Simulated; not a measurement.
# H2O4In2, PBE: a self-consistent calculation at fixed positions

Program: an electronic-structure code (development build), plane waves with its own PAW datasets. The cell matches entry 1527723 of the Crystallography Open Database, at 0.974 times its volume per atom.

## Input

Lengths are in Å, energies in eV and positions fractional. Keys for the starting density, mixing and convergence are left out.

```yaml
crystal:
  lattice:
    - [5.213525, 0.0, 0.0]
    - [0.0, 4.51971, 0.0]
    - [0.0, 0.0, 3.241108]
  atoms:
    - { symbol: H, position: [0.52, 0.213, 0.0] }
    - { symbol: H, position: [0.02, 0.787, 0.5] }
    - { symbol: O, position: [0.636, 0.018, 0.0] }
    - { symbol: O, position: [0.136, 0.982, 0.5] }
    - { symbol: O, position: [0.362, 0.478, 0.0] }
    - { symbol: O, position: [0.862, 0.522, 0.5] }
    - { symbol: In, position: [0.0, 0.26438, 0.0] }
    - { symbol: In, position: [0.5, 0.73562, 0.5] }
kpoints:
  mp_grid: { grid: [4, 4, 6], shift: [0.0, 0.0, 0.0] }
magnetization:
  spin_polarized: false
scf:
  occupations: { method: methfessel_paxton, width: 0.0379 }
  lower_state_search: "off"
hamiltonian:
  pseudopotentials: { kind: paw }
  xc: pbe
basis:
  ecutwfc: 420
```

## Result

- Free energy: -13497.9844 eV per cell, -1687.2480 eV per atom (its zero depends on the PAW datasets)
- Energy extrapolated to zero smearing: -13497.9844 eV per cell
- Valence electrons: 52
- k-points at the start of the run: 36
- Spin: not polarised

Electrons near each atom are the smooth valence density's integral over a sphere (radii in Å: H 0.66, O 0.95, In 1.40). The spheres may overlap, only waves up to 11 Å⁻¹ are summed, and the values aren't ionic charges.

| Atom | Electrons |
|---|---|
| H 1 | 0.90 |
| H 2 | 0.90 |
| O 3 | 5.84 |
| O 4 | 5.84 |
| O 5 | 5.75 |
| O 6 | 5.75 |
| In 7 | 11.73 |
| In 8 | 11.73 |

Long-wave Fourier components of the smooth valence density, as its integral over the cell times exp(-iG·r), in electrons:

| h k l | d, Å | Re | Im |
|---|---|---|---|
| 0 1 0 | 4.520 | -1.48 | 0.00 |
| 1 1 0 | 3.415 | -0.03 | -13.8 |
| 1 -1 0 | 3.415 | 0.03 | 13.8 |
| 1 0 1 | 2.753 | 1.90 | 0.00 |
| 1 0 -1 | 2.753 | 1.90 | 0.00 |
| 0 1 1 | 2.634 | 0.00 | -16.3 |
| 0 1 -1 | 2.634 | 0.00 | -16.3 |
| 2 0 0 | 2.607 | 11.7 | -0.23 |
| 1 1 1 | 2.351 | -1.34 | 11.2 |
| 1 1 -1 | 2.351 | -1.34 | 11.2 |
| 1 -1 1 | 2.351 | -1.34 | 11.2 |
| 1 -1 -1 | 2.351 | -1.34 | 11.2 |
| 0 2 0 | 2.260 | 1.89 | 0.00 |
| 2 1 0 | 2.258 | -0.68 | -14.0 |

This state isn't known to be the ground state.
